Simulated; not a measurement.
# CeCuGa3, PBE: a self-consistent calculation at fixed positions

Program: an electronic-structure code (development build), plane waves with its own PAW datasets. The cell is a known structure type with other elements put in, then strained and with its atoms displaced. It was generated, and needn't be a real material.

## Input

Lengths are in Å, energies in eV and positions fractional. Keys for the starting density, mixing and convergence are left out.

```yaml
crystal:
  lattice:
    - [0.082441, 4.329971, -0.042635]
    - [3.827832, 0.082441, 0.030851]
    - [1.915841, 2.260511, -5.347982]
  atoms:
    - { symbol: Ce, position: [0.116852, 0.107886, 0.663386] }
    - { symbol: Cu, position: [0.533594, 0.559227, 0.943629] }
    - { symbol: Ga, position: [0.956549, 0.369638, 0.223891] }
    - { symbol: Ga, position: [0.406567, 0.891671, 0.219439] }
    - { symbol: Ga, position: [0.838258, 0.756987, 0.486416] }
kpoints:
  mp_grid: { grid: [5, 5, 4], shift: [0.0, 0.5, 0.5] }
magnetization:
  spin_polarized: false
scf:
  occupations: { method: fermi_dirac }
  lower_state_search: "off"
hamiltonian:
  pseudopotentials: { kind: paw }
  xc: pbe
basis:
  ecutwfc: 420
```

## Result

- Free energy: -24550.0364 eV per cell, -4910.0073 eV per atom (its zero depends on the PAW datasets)
- Energy extrapolated to zero smearing: -24549.9329 eV per cell
- Valence electrons: 70
- k-points at the start of the run: 50
- Spin: not polarised

Electrons near each atom are the smooth valence density's integral over a sphere (radii in Å: Ce 1.40, Cu 1.40, Ga 1.40). The spheres may overlap, only waves up to 11 Å⁻¹ are summed, and the values aren't ionic charges.

| Atom | Electrons |
|---|---|
| Ce 1 | 9.46 |
| Cu 2 | 18.78 |
| Ga 3 | 12.40 |
| Ga 4 | 12.38 |
| Ga 5 | 12.71 |

Long-wave Fourier components of the smooth valence density, as its integral over the cell times exp(-iG·r), in electrons:

| h k l | d, Å | Re | Im |
|---|---|---|---|
| 0 0 1 | 5.341 | 4.44 | -9.97 |
| 1 0 1 | 4.039 | -22.6 | -6.95 |
| 1 0 0 | 3.982 | -3.95 | 4.79 |
| 0 1 0 | 3.620 | -8.57 | 11.0 |
| 0 1 1 | 3.583 | -15.2 | -4.65 |
| 1 1 1 | 2.926 | 7.58 | -1.10 |
| 1 -1 0 | 2.809 | 9.31 | 3.14 |
| 1 0 2 | 2.777 | -14.9 | 2.19 |
| 1 0 -1 | 2.722 | -18.2 | 0.06 |
| 0 0 2 | 2.670 | 1.37 | 1.27 |
| 0 1 -1 | 2.627 | -13.4 | 0.28 |
| 0 1 2 | 2.586 | -17.4 | 2.79 |
| 1 1 2 | 2.568 | 3.30 | 22.6 |
| 1 1 0 | 2.564 | -1.43 | -21.2 |

This state isn't known to be the ground state.
